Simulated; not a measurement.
# S4Nb2Na2, PBE with spin-orbit coupling: a self-consistent calculation at fixed positions

Program: an electronic-structure code (development build), plane waves with its own PAW datasets. The cell matches entry 1538424 of the Crystallography Open Database, at 0.972 times its volume per atom.

## Input

Lengths are in Å, energies in eV and positions fractional. Keys for the starting density, mixing and convergence are left out.

```yaml
crystal:
  lattice:
    - [1.666942, 2.887226, 0.0]
    - [-1.666942, 2.887226, 0.0]
    - [0.0, 0.0, 14.381459]
  atoms:
    - { symbol: S, position: [0.3333, 0.3334, 0.142] }
    - { symbol: S, position: [0.6666, 0.6667, 0.642] }
    - { symbol: S, position: [0.3333, 0.3334, 0.358] }
    - { symbol: S, position: [0.6667, 0.6667, 0.858] }
    - { symbol: Nb, position: [0.0, 0.0, 0.25], spin: 1, spin_axis: [0.0, 0.0, 1.0] }
    - { symbol: Nb, position: [0.0, 0.0, 0.75], spin: 1, spin_axis: [0.0, 0.0, 1.0] }
    - { symbol: Na, position: [0.0, 0.0, 0.0] }
    - { symbol: Na, position: [0.0, 0.0, 0.5] }
kpoints:
  mp_grid: { grid: [6, 6, 2], shift: [0.0, 0.0, 0.0] }
magnetization:
  noncollinear: true
  spin_orbit: true
scf:
  occupations: { method: gaussian, width: 0.055 }
hamiltonian:
  pseudopotentials: { kind: paw_fr }
  xc: pbe
basis:
  ecutwfc: 420
```

## Result

- Free energy: -15697.5226 eV per cell, -1962.1903 eV per atom (its zero depends on the PAW datasets)
- Energy extrapolated to zero smearing: -15697.5226 eV per cell
- Valence electrons: 68
- k-points at the start of the run: 42
- Spin: spinor wavefunctions, with every site's spin moment under 0.01 μB

Electrons near each atom are the smooth valence density's integral over a sphere (radii in Å: S 1.32, Nb 1.40, Na 1.40). The spheres may overlap, only waves up to 11 Å⁻¹ are summed, and the values aren't ionic charges.

| Atom | Electrons |
|---|---|
| S 1 | 5.57 |
| S 2 | 5.57 |
| S 3 | 5.57 |
| S 4 | 5.57 |
| Nb 5 | 11.54 |
| Nb 6 | 11.54 |
| Na 7 | 8.37 |
| Na 8 | 8.37 |

Long-wave Fourier components of the smooth valence density, as its integral over the cell times exp(-iG·r), in electrons:

| h k l | d, Å | Re | Im |
|---|---|---|---|
| 0 0 2 | 7.191 | -10.7 | 0.00 |
| 0 0 4 | 3.595 | 17.7 | 0.00 |
| 0 1 0 | 2.887 | 21.1 | 0.00 |
| 1 1 0 | 2.887 | 21.1 | 0.00 |
| 1 0 0 | 2.887 | 21.1 | 0.00 |
| 0 1 1 | 2.831 | -6.39 | 0.00 |
| 0 1 -1 | 2.831 | 6.39 | 0.00 |
| 1 1 1 | 2.831 | 6.39 | 0.00 |
| 1 1 -1 | 2.831 | -6.40 | 0.00 |
| 1 0 1 | 2.831 | -6.39 | 0.00 |
| 1 0 -1 | 2.831 | 6.40 | 0.00 |
| 0 1 2 | 2.679 | 1.78 | 0.00 |
| 0 1 -2 | 2.679 | 1.78 | 0.00 |
| 1 1 2 | 2.679 | 1.78 | 0.00 |

This state isn't known to be the ground state.
